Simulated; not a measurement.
# BeTe, a composed functional: a self-consistent calculation at fixed positions

Program: an electronic-structure code (development build), plane waves with its own PAW datasets. The cell matches entry 9008838 of the Crystallography Open Database, at 1.018 times its volume per atom.

## Input

Lengths are in Å, energies in eV and positions fractional. Keys for the starting density, mixing and convergence are left out.

```yaml
crystal:
  lattice:
    - [0.0, 2.786419, 2.786419]
    - [2.786419, 0.0, 2.786419]
    - [2.786419, 2.786419, 0.0]
  atoms:
    - { symbol: Be, position: [0.0, 0.0, 0.0] }
    - { symbol: Te, position: [0.25, 0.25, 0.25] }
kpoints:
  mp_grid: { grid: [3, 3, 3], shift: [0, 0, 0] }
magnetization:
  spin_polarized: false
scf:
  occupations: { method: fermi_dirac, width: 0.0117 }
hamiltonian:
  pseudopotentials: { kind: paw }
  xc:
    exchange: pbe
    correlation: pbe
    exx: { coeff: 0.273, omega: 0.2 }
basis:
  ecutwfc: 420
```

## Result

The hybrid ran on the mesh above. Its free energy and density were then corrected to a 6×6×6 mesh, by adding the change that a PBE run showed between the two meshes.

- Free energy: -7078.6307 eV per cell, -3539.3153 eV per atom (its zero depends on the PAW datasets)
- Valence electrons: 18
- k-points at the start of the run: 4
- Spin: not polarised

Electrons near each atom are the smooth valence density's integral over a sphere (radii in Å: Be 1.31, Te 1.40). The spheres may overlap, only waves up to 11 Å⁻¹ are summed, and the values aren't ionic charges.

| Atom | Electrons |
|---|---|
| Be 1 | 1.99 |
| Te 2 | 14.33 |

Long-wave Fourier components of the smooth valence density, as its integral over the cell times exp(-iG·r), in electrons:

| h k l | d, Å | Re | Im |
|---|---|---|---|
| 0 0 1 | 3.217 | 0.67 | -9.99 |
| 0 1 0 | 3.217 | 0.67 | -9.99 |
| 1 0 0 | 3.217 | 0.67 | -9.99 |
| 1 1 1 | 3.217 | 0.67 | 9.99 |
| 0 1 1 | 2.786 | -8.37 | 0.00 |
| 1 0 1 | 2.786 | -8.37 | 0.00 |
| 1 1 0 | 2.786 | -8.37 | 0.00 |
| 0 1 -1 | 1.970 | 5.86 | 0.00 |
| 1 0 -1 | 1.970 | 5.86 | 0.00 |
| 1 1 2 | 1.970 | 5.86 | 0.00 |
| 1 2 1 | 1.970 | 5.86 | 0.00 |
| 1 -1 0 | 1.970 | 5.86 | 0.00 |
| 2 1 1 | 1.970 | 5.86 | 0.00 |
| 0 1 2 | 1.680 | -0.11 | 4.57 |

This state isn't known to be the ground state.
